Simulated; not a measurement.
# Ir4As4S4, PBE: a self-consistent calculation at fixed positions

Program: an electronic-structure code (development build), plane waves with its own PAW datasets. The cell is a known structure type with other elements put in, then strained and with its atoms displaced. It was generated, and needn't be a real material.

## Input

Lengths are in Å, energies in eV and positions fractional. Keys for the starting density, mixing and convergence are left out.

```yaml
crystal:
  lattice:
    - [5.812118, -0.041777, 0.002634]
    - [-0.04174, 5.715081, -0.010363]
    - [0.002622, -0.010326, 5.618937]
  atoms:
    - { symbol: Ir, position: [0.007897, 0.273595, 0.00124] }
    - { symbol: Ir, position: [0.02556, 0.751483, 0.506775] }
    - { symbol: Ir, position: [0.450233, 0.199755, 0.4783] }
    - { symbol: Ir, position: [0.496781, 0.729386, 0.964652] }
    - { symbol: As, position: [0.35679, 0.623897, 0.340076] }
    - { symbol: As, position: [0.637165, 0.367464, 0.902723] }
    - { symbol: As, position: [0.127713, 0.651928, 0.893081] }
    - { symbol: As, position: [0.909934, 0.346309, 0.344863] }
    - { symbol: S, position: [0.63477, 0.84086, 0.613809] }
    - { symbol: S, position: [0.34977, 0.160644, 0.080849] }
    - { symbol: S, position: [0.863011, 0.86518, 0.101992] }
    - { symbol: S, position: [0.168838, 0.146893, 0.628978] }
kpoints:
  mp_grid: { grid: [3, 3, 3], shift: [0.5, 0.5, 0.0] }
magnetization:
  spin_polarized: false
scf:
  occupations: { method: fermi_dirac }
  lower_state_search: "off"
hamiltonian:
  pseudopotentials: { kind: paw }
  xc: pbe
basis:
  ecutwfc: 420
```

## Result

- Free energy: -70772.0816 eV per cell, -5897.6735 eV per atom (its zero depends on the PAW datasets)
- Energy extrapolated to zero smearing: -70772.0696 eV per cell
- Valence electrons: 152
- k-points at the start of the run: 14
- Spin: not polarised

Electrons near each atom are the smooth valence density's integral over a sphere (radii in Å: Ir 1.40, As 1.40, S 1.32). The spheres may overlap, only waves up to 11 Å⁻¹ are summed, and the values aren't ionic charges.

| Atom | Electrons |
|---|---|
| Ir 1 | 17.00 |
| Ir 2 | 16.34 |
| Ir 3 | 16.69 |
| Ir 4 | 16.71 |
| As 5 | 14.53 |
| As 6 | 14.65 |
| As 7 | 14.91 |
| As 8 | 14.79 |
| S 9 | 5.65 |
| S 10 | 5.88 |
| S 11 | 5.52 |
| S 12 | 6.55 |

Long-wave Fourier components of the smooth valence density, as its integral over the cell times exp(-iG·r), in electrons:

| h k l | d, Å | Re | Im |
|---|---|---|---|
| 1 0 0 | 5.812 | 3.51 | -11.4 |
| 0 1 0 | 5.715 | -21.7 | -0.06 |
| 0 0 1 | 5.619 | 7.28 | -3.09 |
| 1 -1 0 | 4.105 | -17.2 | 2.52 |
| 1 1 0 | 4.045 | 9.89 | -1.39 |
| 1 0 1 | 4.041 | -3.17 | 4.01 |
| 1 0 -1 | 4.038 | 0.86 | 9.59 |
| 0 1 -1 | 4.014 | -3.49 | -3.87 |
| 0 1 1 | 3.999 | -17.0 | 3.03 |
| 1 -1 1 | 3.320 | 12.5 | 23.2 |
| 1 -1 -1 | 3.309 | -13.9 | 18.5 |
| 1 1 -1 | 3.286 | 15.8 | -21.5 |
| 1 1 1 | 3.280 | 1.85 | -23.3 |
| 2 0 0 | 2.906 | 33.7 | 1.34 |

This state isn't known to be the ground state.
